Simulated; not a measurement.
# CrO3Y, PBE +U: a self-consistent calculation at fixed positions

Program: an electronic-structure code (development build), plane waves with its own PAW datasets. The cell is a known structure type with other elements put in, at an estimated volume. It was generated, and needn't be a real material.

## Input

Lengths are in Å, energies in eV and positions fractional. Keys for the starting density, mixing and convergence are left out.

```yaml
crystal:
  lattice:
    - [3.97537461, 0.0, 0.0]
    - [0.0, 3.97537461, 0.0]
    - [0.0, 0.0, 3.97537461]
  atoms:
    - { symbol: Cr, position: [0.0, 0.0, 0.0], spin: 3.0 }
    - { symbol: O, position: [0.5, 0.0, 0.0] }
    - { symbol: O, position: [0.0, 0.5, 0.0] }
    - { symbol: O, position: [0.0, 0.0, 0.5] }
    - { symbol: "Y", position: [0.5, 0.5, 0.5] }
kpoints:
  mp_grid: { grid: [5, 5, 5], shift: [0.0, 0.0, 0.0] }
magnetization:
  spin_polarized: true
scf:
  occupations: { method: fermi_dirac, width: 0.038 }
hamiltonian:
  pseudopotentials: { kind: paw }
  xc: pbe
  hubbard:
    projectors: all-electron-ortho-atomic
    sites: [{ species: Cr, l: d, u_eff: 6.85 }]
basis:
  ecutwfc: 420
```

## Result

- Free energy: -8929.6768 eV per cell, -1785.9354 eV per atom (its zero depends on the PAW datasets)
- Energy extrapolated to zero smearing: -8929.6768 eV per cell
- Valence electrons: 43
- k-points at the start of the run: 10
- Spin: collinear
- Total spin moment of the cell: about 3.0 μB

Electrons near each atom are the smooth valence density's integral over a sphere (radii in Å: Cr 1.40, O 0.95, Y 1.40). The spheres may overlap, only waves up to 11 Å⁻¹ are summed, and the values aren't ionic charges. The spin moments are the program's own, from other spheres that don't overlap.

| Atom | Electrons | Spin moment, μB |
|---|---|---|
| Cr 1 | 13.99 | 2.47 |
| O 2 | 5.69 | -0.02 |
| O 3 | 5.69 | -0.02 |
| O 4 | 5.69 | -0.02 |
| Y 5 | 8.50 | 0.02 |

Eigenvalues of the Hubbard occupation matrices (spin up; spin down):

- Cr 1 3d: 0.29 0.29 0.99 0.99 0.99; 0.07 0.07 0.07 0.22 0.22

Long-wave Fourier components of the smooth valence density, as the integral over the cell of the density times exp(-iG·r), in electrons:

| h k l | d, Å | Re | Im |
|---|---|---|---|
| 0 0 1 | 3.975 | 9.20 | 0.00 |
| 0 1 0 | 3.975 | 9.20 | 0.00 |
| 1 0 0 | 3.975 | 9.20 | 0.00 |
| 0 1 1 | 2.811 | 9.26 | 0.00 |
| 0 1 -1 | 2.811 | 9.26 | 0.00 |
| 1 0 1 | 2.811 | 9.26 | 0.00 |
| 1 0 -1 | 2.811 | 9.26 | 0.00 |
| 1 1 0 | 2.811 | 9.26 | 0.00 |
| 1 -1 0 | 2.811 | 9.26 | 0.00 |
| 1 1 1 | 2.295 | -6.88 | 0.00 |
| 1 1 -1 | 2.295 | -6.88 | 0.00 |
| 1 -1 1 | 2.295 | -6.88 | 0.00 |
| 1 -1 -1 | 2.295 | -6.88 | 0.00 |
| 0 0 2 | 1.988 | 18.3 | 0.00 |

This state isn't known to be the ground state.
